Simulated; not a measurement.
# Tb2Tl6, a composed functional: a self-consistent calculation at fixed positions

Program: an electronic-structure code (development build), plane waves with its own PAW datasets. The cell is a known structure type with other elements put in, at an estimated volume. It was generated, and needn't be a real material.

## Input

Lengths are in Å, energies in eV and positions fractional. Keys for the starting density, mixing and convergence are left out.

```yaml
crystal:
  lattice:
    - [4.63521756, 4.63521756, 0.0]
    - [4.63521756, -4.63521756, 0.0]
    - [0.0, 0.0, 4.63521756]
  atoms:
    - { symbol: Tb, position: [0.0, 0.0, 0.0], spin: 6.0 }
    - { symbol: Tb, position: [0.5, 0.5, 0.0], spin: -6.0 }
    - { symbol: Tl, position: [0.25, 0.75, 0.5], spin: 0.0 }
    - { symbol: Tl, position: [0.75, 0.25, 0.5], spin: 0.0 }
    - { symbol: Tl, position: [0.25, 0.25, 0.5], spin: 0.0 }
    - { symbol: Tl, position: [0.75, 0.75, 0.5], spin: 0.0 }
    - { symbol: Tl, position: [0.0, 0.5, 0.0], spin: 0.0 }
    - { symbol: Tl, position: [0.5, 0.0, 0.0], spin: 0.0 }
kpoints:
  mp_grid: { grid: [3, 3, 4], shift: [0.5, 0.5, 0.5] }
magnetization:
  spin_polarized: true
scf:
  occupations: { method: cold, width: 0.0186 }
hamiltonian:
  pseudopotentials: { kind: paw }
  xc:
    exchange: { pbe: { weight: 1.0, kappa: 1.041, mu: 0.1562 } }
    correlation: { pbesol: 1.0 }
basis:
  ecutwfc: 420
```

## Result

- Free energy: -87904.3667 eV per cell, -10988.0458 eV per atom (its zero depends on the PAW datasets)
- Energy extrapolated to zero smearing: -87904.3665 eV per cell
- Valence electrons: 116
- k-points at the start of the run: 18 (the crystal's symmetry wasn't imposed)
- Spin: collinear
- Total spin moment of the cell: about 0.0 μB

Electrons near each atom are the smooth valence density's integral over a sphere (radii in Å: Tb 1.40, Tl 1.40). The spheres may overlap, only waves up to 11 Å⁻¹ are summed, and the values aren't ionic charges. The spin moments are the program's own, from other spheres that don't overlap.

| Atom | Electrons | Spin moment, μB |
|---|---|---|
| Tb 1 | 16.78 | 5.83 |
| Tb 2 | 16.78 | -5.83 |
| Tl 3 | 11.38 | 0.00 |
| Tl 4 | 11.38 | 0.00 |
| Tl 5 | 11.38 | 0.00 |
| Tl 6 | 11.38 | 0.00 |
| Tl 7 | 11.38 | 0.00 |
| Tl 8 | 11.38 | 0.00 |

Long-wave Fourier components of the smooth valence density, as its integral over the cell times exp(-iG·r), in electrons:

| h k l | d, Å | Re | Im |
|---|---|---|---|
| 0 0 1 | 4.635 | 10.4 | 0.00 |
| 1 1 0 | 4.635 | 10.4 | 0.00 |
| 1 -1 0 | 4.635 | 10.4 | 0.00 |
| 0 2 0 | 3.278 | 9.33 | 0.00 |
| 1 1 1 | 3.278 | 9.31 | 0.00 |
| 1 1 -1 | 3.278 | 9.31 | 0.00 |
| 1 -1 1 | 3.278 | 9.31 | 0.00 |
| 1 -1 -1 | 3.278 | 9.31 | 0.00 |
| 2 0 0 | 3.278 | 9.33 | 0.00 |
| 0 2 1 | 2.676 | 57.0 | 0.00 |
| 0 2 -1 | 2.676 | 57.0 | 0.00 |
| 2 0 1 | 2.676 | 57.0 | 0.00 |
| 2 0 -1 | 2.676 | 57.0 | 0.00 |
| 0 0 2 | 2.318 | 47.6 | 0.00 |

This state isn't known to be the ground state. An open f shell has many self-consistent states, and a run often ends in a higher one.
